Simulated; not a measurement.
# Cl4Yb2Rh2, r2SCAN: a self-consistent calculation at fixed positions

Program: an electronic-structure code (development build), plane waves with its own PAW datasets. The cell is a known structure type with other elements put in, then strained and with its atoms displaced. It was generated, and needn't be a real material.

## Input

Lengths are in Å, energies in eV and positions fractional. Keys for the starting density, mixing and convergence are left out.

```yaml
crystal:
  lattice:
    - [4.565753, 0.052592, -0.068275]
    - [2.216981, -5.651793, -0.062388]
    - [0.113956, -0.037633, -7.319174]
  atoms:
    - { symbol: Cl, position: [0.170576, 0.739258, 0.978357] }
    - { symbol: Cl, position: [0.8205, 0.388118, 0.439995] }
    - { symbol: Cl, position: [0.880915, 0.268407, 0.043971] }
    - { symbol: Cl, position: [0.184171, 0.687301, 0.537453] }
    - { symbol: Yb, position: [0.425492, 0.173919, 0.752845] }
    - { symbol: Yb, position: [0.562297, 0.888037, 0.265755] }
    - { symbol: Rh, position: [0.712356, 0.57485, 0.755372] }
    - { symbol: Rh, position: [0.3611, 0.360867, 0.240406] }
kpoints:
  mp_grid: { grid: [4, 3, 3], shift: [0.0, 0.0, 0.5] }
magnetization:
  spin_polarized: false
scf:
  occupations: { method: fermi_dirac }
  lower_state_search: standard
hamiltonian:
  pseudopotentials: { kind: paw }
  xc: r2scan
basis:
  ecutwfc: 500
```

## Result

- Free energy: -44781.9380 eV per cell, -5597.7422 eV per atom (its zero depends on the PAW datasets)
- Energy extrapolated to zero smearing: -44781.7618 eV per cell
- Valence electrons: 110
- k-points at the start of the run: 19
- Spin: not polarised

Electrons near each atom are the smooth valence density's integral over a sphere (radii in Å: Cl 1.28, Yb 1.40, Rh 1.40). The spheres may overlap, only waves up to 11 Å⁻¹ are summed, and the values aren't ionic charges.

| Atom | Electrons |
|---|---|
| Cl 1 | 6.19 |
| Cl 2 | 6.23 |
| Cl 3 | 6.21 |
| Cl 4 | 6.21 |
| Yb 5 | 21.87 |
| Yb 6 | 21.94 |
| Rh 7 | 15.97 |
| Rh 8 | 16.02 |

Long-wave Fourier components of the smooth valence density, as its integral over the cell times exp(-iG·r), in electrons:

| h k l | d, Å | Re | Im |
|---|---|---|---|
| 0 0 1 | 7.316 | 0.01 | -1.57 |
| 0 1 0 | 5.677 | -4.83 | -8.07 |
| 0 1 1 | 4.508 | 11.2 | -11.7 |
| 0 1 -1 | 4.462 | -6.41 | 4.98 |
| 1 0 0 | 4.269 | -36.7 | 0.28 |
| 1 1 0 | 4.200 | -27.4 | 3.03 |
| 1 0 1 | 3.727 | -0.18 | 3.07 |
| 1 1 1 | 3.694 | 7.98 | 2.84 |
| 0 0 2 | 3.658 | -45.5 | 3.50 |
| 1 0 -1 | 3.648 | 5.27 | -6.53 |
| 1 1 -1 | 3.593 | -1.05 | -1.10 |
| 0 1 2 | 3.090 | -9.80 | 11.3 |
| 0 1 -2 | 3.060 | -4.59 | 7.51 |
| 1 -1 0 | 2.947 | -2.37 | -10.8 |

This state isn't known to be the ground state.
